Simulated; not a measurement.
# Tl6Sm2, r2SCAN +U: a self-consistent calculation at fixed positions

Program: an electronic-structure code (development build), plane waves with its own PAW datasets. The cell is a known structure type with other elements put in, at an estimated volume. It was generated, and needn't be a real material.

## Input

Lengths are in Å, energies in eV and positions fractional. Keys for the starting density, mixing and convergence are left out.

```yaml
crystal:
  lattice:
    - [6.01813868, 0.0, 0.0]
    - [0.0, 6.01813868, 0.0]
    - [0.0, 0.0, 6.01813868]
  atoms:
    - { symbol: Tl, position: [0.25, 0.0, 0.5] }
    - { symbol: Tl, position: [0.5, 0.75, 0.0] }
    - { symbol: Tl, position: [0.75, 0.0, 0.5] }
    - { symbol: Tl, position: [0.5, 0.25, 0.0] }
    - { symbol: Tl, position: [0.0, 0.5, 0.75] }
    - { symbol: Tl, position: [0.0, 0.5, 0.25] }
    - { symbol: Sm, position: [0.0, 0.0, 0.0] }
    - { symbol: Sm, position: [0.5, 0.5, 0.5] }
kpoints:
  mp_grid: { grid: [3, 3, 3], shift: [0.0, 0.0, 0.0] }
magnetization:
  spin_polarized: true
scf:
  occupations: { method: fermi_dirac }
hamiltonian:
  pseudopotentials: { kind: paw }
  xc: r2scan
  hubbard:
    projectors: all-electron-ortho-atomic
    sites: [{ species: Sm, l: f, u_eff: 3.56 }]
basis:
  ecutwfc: 500
```

## Result

- Free energy: -85268.7237 eV per cell, -10658.5905 eV per atom (its zero depends on the PAW datasets)
- Energy extrapolated to zero smearing: -85268.6439 eV per cell
- Valence electrons: 110
- k-points at the start of the run: 14 (the crystal's symmetry wasn't imposed)
- Spin: collinear
- Total spin moment of the cell: about 0.0 μB

Electrons near each atom are the smooth valence density's integral over a sphere (radii in Å: Tl 1.40, Sm 1.40). The spheres may overlap, only waves up to 11 Å⁻¹ are summed, and the values aren't ionic charges. The spin moments are the program's own, from other spheres that don't overlap.

| Atom | Electrons | Spin moment, μB |
|---|---|---|
| Tl 1 | 11.36 | 0.00 |
| Tl 2 | 11.36 | 0.00 |
| Tl 3 | 11.36 | 0.00 |
| Tl 4 | 11.36 | 0.00 |
| Tl 5 | 11.36 | 0.00 |
| Tl 6 | 11.36 | 0.00 |
| Sm 7 | 13.85 | -6.03 |
| Sm 8 | 13.85 | 6.03 |

Long-wave Fourier components of the smooth valence density, as its integral over the cell times exp(-iG·r), in electrons:

| h k l | d, Å | Re | Im |
|---|---|---|---|
| 0 1 1 | 4.255 | 4.27 | 0.00 |
| 0 1 -1 | 4.255 | 4.27 | 0.00 |
| 1 0 1 | 4.255 | 4.27 | 0.00 |
| 1 0 -1 | 4.255 | 4.27 | 0.00 |
| 1 1 0 | 4.255 | 4.27 | 0.00 |
| 1 -1 0 | 4.255 | 4.27 | 0.00 |
| 0 0 2 | 3.009 | 31.4 | 0.00 |
| 0 2 0 | 3.009 | 31.4 | 0.00 |
| 2 0 0 | 3.009 | 31.4 | 0.00 |
| 0 1 2 | 2.691 | 24.3 | 0.00 |
| 0 1 -2 | 2.691 | 24.3 | 0.00 |
| 0 2 1 | 2.691 | -24.3 | 0.00 |
| 0 2 -1 | 2.691 | -24.3 | 0.00 |
| 1 0 2 | 2.691 | -24.3 | 0.00 |

This state isn't known to be the ground state. An open f shell has many self-consistent states, and a run often ends in a higher one.
